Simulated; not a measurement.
# TaAs, PBE0: a self-consistent calculation at fixed positions

Program: an electronic-structure code (development build), plane waves with its own PAW datasets. The cell is a known structure type with other elements put in, at an estimated volume. It was generated, and needn't be a real material.

## Input

Lengths are in Å, energies in eV and positions fractional. Keys for the starting density, mixing and convergence are left out.

```yaml
crystal:
  lattice:
    - [0.0, 2.574479, 2.574479]
    - [2.574479, 0.0, 2.574479]
    - [2.574479, 2.574479, 0.0]
  atoms:
    - { symbol: Ta, position: [0.0, 0.0, 0.0] }
    - { symbol: As, position: [0.5, 0.5, 0.5] }
kpoints:
  mp_grid: { grid: [4, 4, 4], shift: [0, 0, 0] }
magnetization:
  spin_polarized: false
scf:
  occupations: { method: fermi_dirac, width: 0.0716 }
hamiltonian:
  pseudopotentials: { kind: paw }
  xc: pbe0
basis:
  ecutwfc: 420
```

## Result

The hybrid ran on the mesh above. Its free energy and density were then corrected to a 6×6×6 mesh, by adding the change that a PBE run showed between the two meshes.

- Free energy: -14787.5055 eV per cell, -7393.7528 eV per atom (its zero depends on the PAW datasets)
- Valence electrons: 28
- k-points at the start of the run: 8
- Spin: not polarised

Electrons near each atom are the smooth valence density's integral over a sphere (radii in Å: Ta 1.40, As 1.40). The spheres may overlap, only waves up to 11 Å⁻¹ are summed, and the values aren't ionic charges.

| Atom | Electrons |
|---|---|
| Ta 1 | 11.31 |
| As 2 | 14.72 |

Long-wave Fourier components of the smooth valence density, as its integral over the cell times exp(-iG·r), in electrons:

| h k l | d, Å | Re | Im |
|---|---|---|---|
| 0 1 0 | 2.973 | -3.59 | 0.00 |
| 1 0 0 | 2.973 | -3.59 | 0.00 |
| 1 1 1 | 2.973 | -3.59 | 0.00 |
| 0 0 1 | 2.973 | -3.59 | 0.00 |
| 0 1 1 | 2.575 | 14.3 | 0.00 |
| 1 0 1 | 2.575 | 14.3 | 0.00 |
| 1 1 0 | 2.575 | 14.3 | 0.00 |
| 1 -1 0 | 1.820 | 9.22 | 0.00 |
| 0 1 -1 | 1.820 | 9.22 | 0.00 |
| 1 0 -1 | 1.820 | 9.22 | 0.00 |
| 1 2 1 | 1.820 | 9.22 | 0.00 |
| 2 1 1 | 1.820 | 9.22 | 0.00 |
| 1 1 2 | 1.820 | 9.22 | 0.00 |
| 0 2 1 | 1.552 | -3.51 | 0.00 |

This state isn't known to be the ground state.
